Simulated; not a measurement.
# Li3SmCo2, PBE +U: a self-consistent calculation at fixed positions

Program: an electronic-structure code (development build), plane waves with its own PAW datasets. The cell is a known structure type with other elements put in, at an estimated volume. It was generated, and needn't be a real material.

## Input

Lengths are in Å, energies in eV and positions fractional. Keys for the starting density, mixing and convergence are left out.

```yaml
crystal:
  lattice:
    - [2.01582139, 3.49150033, 0.0]
    - [-2.01582139, 3.49150033, 0.0]
    - [0.0, 0.0, 6.39737909]
  atoms:
    - { symbol: Li, position: [0.3333, 0.3334, 0.648] }
    - { symbol: Li, position: [0.6667, 0.6666, 0.352] }
    - { symbol: Li, position: [0.0, 0.0, 0.5] }
    - { symbol: Sm, position: [0.0, 0.0, 0.0] }
    - { symbol: Co, position: [0.3333, 0.3334, 0.24792] }
    - { symbol: Co, position: [0.6667, 0.6666, 0.75208] }
kpoints:
  mp_grid: { grid: [5, 5, 3], shift: [0.0, 0.0, 0.0] }
magnetization:
  spin_polarized: true
scf:
  occupations: { method: fermi_dirac }
hamiltonian:
  pseudopotentials: { kind: paw }
  xc: pbe
  hubbard:
    projectors: all-electron-ortho-atomic
    sites:
      - { species: Co, l: d, u_eff: 5.83 }
      - { species: Sm, l: f, u_eff: 6.09 }
basis:
  ecutwfc: 420
```

## Result

- Free energy: -19103.3251 eV per cell, -3183.8875 eV per atom (its zero depends on the PAW datasets)
- Energy extrapolated to zero smearing: -19103.2809 eV per cell
- Valence electrons: 59
- k-points at the start of the run: 38 (the crystal's symmetry wasn't imposed)
- Spin: collinear
- Total spin moment of the cell: about -3.1 μB

Electrons near each atom are the smooth valence density's integral over a sphere (radii in Å: Li 1.40, Sm 1.40, Co 1.39). The spheres may overlap, only waves up to 11 Å⁻¹ are summed, and the values aren't ionic charges. The spin moments are the program's own, from other spheres that don't overlap.

| Atom | Electrons | Spin moment, μB |
|---|---|---|
| Li 1 | 3.12 | -0.03 |
| Li 2 | 3.12 | -0.05 |
| Li 3 | 2.89 | -0.05 |
| Sm 4 | 14.00 | -5.90 |
| Co 5 | 16.40 | 1.77 |
| Co 6 | 16.40 | 1.80 |

Long-wave Fourier components of the smooth valence density, as its integral over the cell times exp(-iG·r), in electrons:

| h k l | d, Å | Re | Im |
|---|---|---|---|
| 0 0 1 | 6.397 | 8.34 | -0.01 |
| 0 1 0 | 3.491 | -3.49 | 0.00 |
| 1 0 0 | 3.491 | -3.48 | 0.00 |
| 1 1 0 | 3.491 | -3.48 | 0.00 |
| 0 0 2 | 3.199 | -15.8 | -0.01 |
| 0 1 1 | 3.065 | -11.3 | 0.02 |
| 0 1 -1 | 3.065 | 27.5 | 0.02 |
| 1 0 1 | 3.065 | -11.3 | 0.02 |
| 1 0 -1 | 3.065 | 27.5 | 0.01 |
| 1 1 1 | 3.065 | 27.5 | -0.01 |
| 1 1 -1 | 3.065 | -11.3 | -0.02 |
| 0 1 2 | 2.359 | 16.6 | 0.00 |
| 0 1 -2 | 2.359 | 22.9 | -0.01 |
| 1 0 2 | 2.359 | 16.6 | -0.03 |

This state isn't known to be the ground state. An open f shell has many self-consistent states, and a run often ends in a higher one.
